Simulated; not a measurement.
# GeP, a composed functional: a self-consistent calculation at fixed positions

Program: an electronic-structure code (development build), plane waves with its own PAW datasets. The cell is a known structure type with other elements put in, at an estimated volume. It was generated, and needn't be a real material.

## Input

Lengths are in Å, energies in eV and positions fractional. Keys for the starting density, mixing and convergence are left out.

```yaml
crystal:
  lattice:
    - [0.0, 2.574848, 2.574848]
    - [2.574848, 0.0, 2.574848]
    - [2.574848, 2.574848, 0.0]
  atoms:
    - { symbol: Ge, position: [0.0, 0.0, 0.0] }
    - { symbol: P, position: [0.5, 0.5, 0.5] }
kpoints:
  mp_grid: { grid: [6, 6, 6], shift: [0.0, 0.0, 0.0] }
magnetization:
  spin_polarized: false
scf:
  occupations: { method: cold, width: 0.0516 }
  lower_state_search: "off"
hamiltonian:
  pseudopotentials: { kind: paw }
  xc: { exchange: r2scan, correlation: pbe }
basis:
  ecutwfc: 500
```

## Result

- Free energy: -5061.2429 eV per cell, -2530.6215 eV per atom (its zero depends on the PAW datasets)
- Energy extrapolated to zero smearing: -5061.2426 eV per cell
- Valence electrons: 19
- k-points at the start of the run: 16
- Spin: not polarised

Electrons near each atom are the smooth valence density's integral over a sphere (radii in Å: Ge 1.40, P 1.39). The spheres may overlap, only waves up to 11 Å⁻¹ are summed, and the values aren't ionic charges.

| Atom | Electrons |
|---|---|
| Ge 1 | 12.87 |
| P 2 | 4.69 |

Long-wave Fourier components of the smooth valence density, as the integral over the cell of the density times exp(-iG·r), in electrons:

| h k l | d, Å | Re | Im |
|---|---|---|---|
| 0 0 1 | 2.973 | 7.83 | 0.00 |
| 0 1 0 | 2.973 | 7.83 | 0.00 |
| 1 0 0 | 2.973 | 7.83 | 0.00 |
| 1 1 1 | 2.973 | 7.83 | 0.00 |
| 0 1 1 | 2.575 | 9.93 | 0.00 |
| 1 0 1 | 2.575 | 9.93 | 0.00 |
| 1 1 0 | 2.575 | 9.93 | 0.00 |
| 0 1 -1 | 1.821 | 6.76 | 0.00 |
| 1 0 -1 | 1.821 | 6.76 | 0.00 |
| 1 1 2 | 1.821 | 6.76 | 0.00 |
| 1 2 1 | 1.821 | 6.76 | 0.00 |
| 1 -1 0 | 1.821 | 6.76 | 0.00 |
| 2 1 1 | 1.821 | 6.76 | 0.00 |
| 0 1 2 | 1.553 | 6.03 | 0.00 |

This state isn't known to be the ground state.
